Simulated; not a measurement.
# Sn6PdLu2, r2SCAN: a self-consistent calculation at fixed positions

Program: an electronic-structure code (development build), plane waves with its own PAW datasets. The cell is a known structure type with other elements put in, at an estimated volume. It was generated, and needn't be a real material.

## Input

Lengths are in Å, energies in eV and positions fractional. Keys for the starting density, mixing and convergence are left out.

```yaml
crystal:
  lattice:
    - [4.316173, 0.0, 0.0]
    - [2.158086, -11.178295, 0.0]
    - [0.0, 0.0, -4.381402]
  atoms:
    - { symbol: Sn, position: [0.7018, 0.5964, 0.5] }
    - { symbol: Sn, position: [0.2982, 0.4036, 0.5] }
    - { symbol: Sn, position: [0.0709, 0.8582, 0.5] }
    - { symbol: Sn, position: [0.9291, 0.1418, 0.5] }
    - { symbol: Sn, position: [0.4291, 0.1418, 0.0] }
    - { symbol: Sn, position: [0.5709, 0.8582, 0.0] }
    - { symbol: Pd, position: [0.5, 0.0, 0.5] }
    - { symbol: Lu, position: [0.1781, 0.6438, 0.0] }
    - { symbol: Lu, position: [0.8219, 0.3562, 0.0] }
kpoints:
  mp_grid: { grid: [4, 2, 4], shift: [0.5, 0.0, 0.0] }
magnetization:
  spin_polarized: false
scf:
  occupations: { method: gaussian, width: 0.0895 }
  lower_state_search: "off"
hamiltonian:
  pseudopotentials: { kind: paw }
  xc: r2scan
basis:
  ecutwfc: 500
```

## Result

- Free energy: -72708.9790 eV per cell, -8078.7754 eV per atom (its zero depends on the PAW datasets)
- Energy extrapolated to zero smearing: -72708.9692 eV per cell
- Valence electrons: 152
- k-points at the start of the run: 12
- Spin: not polarised

Electrons near each atom are the smooth valence density's integral over a sphere (radii in Å: Sn 1.40, Pd 1.40, Lu 1.40). The spheres may overlap, only waves up to 11 Å⁻¹ are summed, and the values aren't ionic charges.

| Atom | Electrons |
|---|---|
| Sn 1 | 12.33 |
| Sn 2 | 12.33 |
| Sn 3 | 12.34 |
| Sn 4 | 12.34 |
| Sn 5 | 12.34 |
| Sn 6 | 12.34 |
| Pd 7 | 17.68 |
| Lu 8 | 22.82 |
| Lu 9 | 22.82 |

Long-wave Fourier components of the smooth valence density, as its integral over the cell times exp(-iG·r), in electrons:

| h k l | d, Å | Re | Im |
|---|---|---|---|
| 0 1 0 | 11.178 | -0.90 | 0.00 |
| 0 2 0 | 5.589 | 3.85 | 0.00 |
| 0 0 1 | 4.381 | 5.19 | 0.00 |
| 1 0 0 | 4.238 | -2.96 | 0.00 |
| 1 1 0 | 4.238 | -2.96 | 0.00 |
| 0 1 1 | 4.079 | -22.0 | 0.00 |
| 0 1 -1 | 4.079 | -22.0 | 0.00 |
| 1 -1 0 | 3.735 | -35.7 | 0.00 |
| 1 2 0 | 3.735 | -35.7 | 0.00 |
| 0 3 0 | 3.726 | 18.7 | 0.00 |
| 0 2 1 | 3.448 | -28.0 | 0.00 |
| 0 2 -1 | 3.448 | -28.0 | 0.00 |
| 1 3 0 | 3.105 | -1.92 | 0.00 |
| 1 -2 0 | 3.105 | -1.94 | 0.00 |

This state isn't known to be the ground state.
